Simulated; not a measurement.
# SrCd2Cu2H4Ga2Pt2, a composed functional: a self-consistent calculation at fixed positions

Program: an electronic-structure code (development build), plane waves with its own PAW datasets. The cell is a stack of two films. It was generated, and needn't be a real material.

## Input

Lengths are in Å, energies in eV and positions fractional. Keys for the starting density, mixing and convergence are left out.

```yaml
crystal:
  lattice:
    - [4.517276, 0.009719, -0.012329]
    - [-0.310546, -6.461854, 0.024685]
    - [-0.018583, -0.025792, 6.872357]
  atoms:
    - { symbol: Sr, position: [0.494793, 0.714305, 0.438656], spin: 0.0 }
    - { symbol: Cd, position: [0.474282, 0.355573, 0.082163], spin: 0.0 }
    - { symbol: Cd, position: [0.003749, 0.055977, 0.287628], spin: 0.0 }
    - { symbol: Cu, position: [0.48998, 0.94012, 0.073386], spin: 1.0 }
    - { symbol: Cu, position: [0.013694, 0.449437, 0.278082], spin: 1.0 }
    - { symbol: H, position: [0.707505, 0.291518, 0.805474], spin: 0.0 }
    - { symbol: Ga, position: [0.929914, 0.609626, 0.903726], spin: 0.0 }
    - { symbol: Ga, position: [0.526064, 0.988439, 0.756828], spin: 0.0 }
    - { symbol: H, position: [0.700151, 0.654816, 0.639869], spin: 0.0 }
    - { symbol: H, position: [0.198863, 0.153055, 0.64959], spin: 0.0 }
    - { symbol: H, position: [0.24073, 0.614467, 0.649342], spin: 0.0 }
    - { symbol: Pt, position: [0.451963, 0.444952, 0.742739], spin: 0.0 }
    - { symbol: Pt, position: [0.049304, 0.128969, 0.889284], spin: 0.0 }
kpoints:
  mp_grid: { grid: [4, 3, 3], shift: [0.5, 0.5, 0.5] }
magnetization:
  spin_polarized: true
scf:
  occupations: { method: gaussian, width: 0.0526 }
hamiltonian:
  pseudopotentials: { kind: paw }
  xc:
    exchange: { pbe: { weight: 1.0, kappa: 1.018, mu: 0.158 } }
    correlation: pbe
basis:
  ecutwfc: 420
```

## Result

- Free energy: -65545.2816 eV per cell, -5041.9447 eV per atom (its zero depends on the PAW datasets)
- Energy extrapolated to zero smearing: -65545.2767 eV per cell
- Valence electrons: 154
- k-points at the start of the run: 18
- Spin: collinear, with every site's spin moment under 0.01 μB

Electrons near each atom are the smooth valence density's integral over a sphere (radii in Å: Sr 1.40, Cd 1.40, Cu 1.40, H 0.66, Ga 1.40, Pt 1.40). The spheres may overlap, only waves up to 11 Å⁻¹ are summed, and the values aren't ionic charges.

| Atom | Electrons |
|---|---|
| Sr 1 | 8.44 |
| Cd 2 | 19.04 |
| Cd 3 | 18.75 |
| Cu 4 | 18.56 |
| Cu 5 | 18.37 |
| H 6 | 0.74 |
| Ga 7 | 11.80 |
| Ga 8 | 12.24 |
| H 9 | 0.71 |
| H 10 | 0.59 |
| H 11 | 0.76 |
| Pt 12 | 17.45 |
| Pt 13 | 17.07 |

Long-wave Fourier components of the smooth valence density, as its integral over the cell times exp(-iG·r), in electrons:

| h k l | d, Å | Re | Im |
|---|---|---|---|
| 0 0 1 | 6.872 | 37.5 | -7.29 |
| 0 1 0 | 6.461 | 1.45 | -20.5 |
| 0 1 1 | 4.725 | 2.99 | -15.2 |
| 0 1 -1 | 4.690 | 12.7 | -9.98 |
| 1 0 0 | 4.512 | -7.64 | -8.01 |
| 1 -1 0 | 3.789 | 7.62 | 10.2 |
| 1 0 -1 | 3.780 | -9.94 | 22.0 |
| 1 0 1 | 3.763 | -12.4 | -24.3 |
| 1 1 0 | 3.615 | -10.5 | -9.03 |
| 0 0 2 | 3.436 | -24.1 | 9.90 |
| 1 -1 -1 | 3.330 | -11.7 | -22.4 |
| 1 -1 1 | 3.306 | 6.76 | -5.51 |
| 0 2 0 | 3.231 | 44.4 | 7.94 |
| 1 1 1 | 3.199 | -20.8 | 7.42 |

This state isn't known to be the ground state.
